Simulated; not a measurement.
# Fe2O2, PBEsol +U: a self-consistent calculation at fixed positions

Program: an electronic-structure code (development build), plane waves with its own PAW datasets. The cell is a known structure type with other elements put in, at an estimated volume. It was generated, and needn't be a real material.

## Input

Lengths are in Å, energies in eV and positions fractional. Keys for the starting density, mixing and convergence are left out.

```yaml
crystal:
  lattice:
    - [4.36495927, 2.18247963, 2.18247963]
    - [2.18247963, 4.36495927, 2.18247963]
    - [2.18247963, 2.18247963, 4.36495927]
  atoms:
    - { symbol: Fe, position: [0.0, 0.0, 0.0], spin: 4.0 }
    - { symbol: Fe, position: [0.5, 0.5, 0.5], spin: -4.0 }
    - { symbol: O, position: [0.25, 0.25, 0.25] }
    - { symbol: O, position: [0.75, 0.75, 0.75] }
kpoints:
  mp_grid: { grid: [7, 7, 7], shift: [0.0, 0.0, 0.0] }
magnetization:
  spin_polarized: true
scf:
  occupations: { method: gaussian, width: 0.079 }
hamiltonian:
  pseudopotentials: { kind: paw }
  xc: pbesol
  hubbard:
    projectors: all-electron-ortho-atomic
    sites: [{ species: Fe, l: d, u_eff: 6.59 }]
basis:
  ecutwfc: 420
```

## Result

- Free energy: -10014.4843 eV per cell, -2503.6211 eV per atom (its zero depends on the PAW datasets)
- Energy extrapolated to zero smearing: -10014.4843 eV per cell
- Valence electrons: 44
- k-points at the start of the run: 172 (the crystal's symmetry wasn't imposed)
- Spin: collinear
- Total spin moment of the cell: about 0.0 μB

Electrons near each atom are the smooth valence density's integral over a sphere (radii in Å: Fe 1.40, O 0.95). The spheres may overlap, only waves up to 11 Å⁻¹ are summed, and the values aren't ionic charges. The spin moments are the program's own, from other spheres that don't overlap.

| Atom | Electrons | Spin moment, μB |
|---|---|---|
| Fe 1 | 15.32 | 3.49 |
| Fe 2 | 15.32 | -3.49 |
| O 3 | 5.71 | 0.00 |
| O 4 | 5.71 | 0.00 |

Long-wave Fourier components of the smooth valence density, as its integral over the cell times exp(-iG·r), in electrons:

| h k l | d, Å | Re | Im |
|---|---|---|---|
| 0 0 1 | 2.632 | 0.13 | 0.00 |
| 0 1 0 | 2.632 | -0.13 | 0.00 |
| 0 1 1 | 2.520 | 12.6 | 0.00 |
| 1 0 1 | 2.520 | 12.5 | 0.00 |
| 1 1 0 | 2.520 | 12.5 | 0.00 |
| 2 2 2 | 2.520 | 12.4 | 0.00 |
| 1 1 2 | 2.183 | 24.9 | 0.00 |
| 1 2 1 | 2.183 | 24.9 | 0.00 |
| 2 1 1 | 2.183 | 25.0 | 0.00 |
| 2 1 2 | 2.003 | -0.13 | 0.00 |
| 2 2 1 | 2.003 | 0.13 | 0.00 |
| 2 3 2 | 1.680 | -0.12 | 0.00 |
| 2 2 3 | 1.680 | 0.12 | 0.00 |
| 0 1 -1 | 1.543 | 16.3 | 0.00 |

This state isn't known to be the ground state.
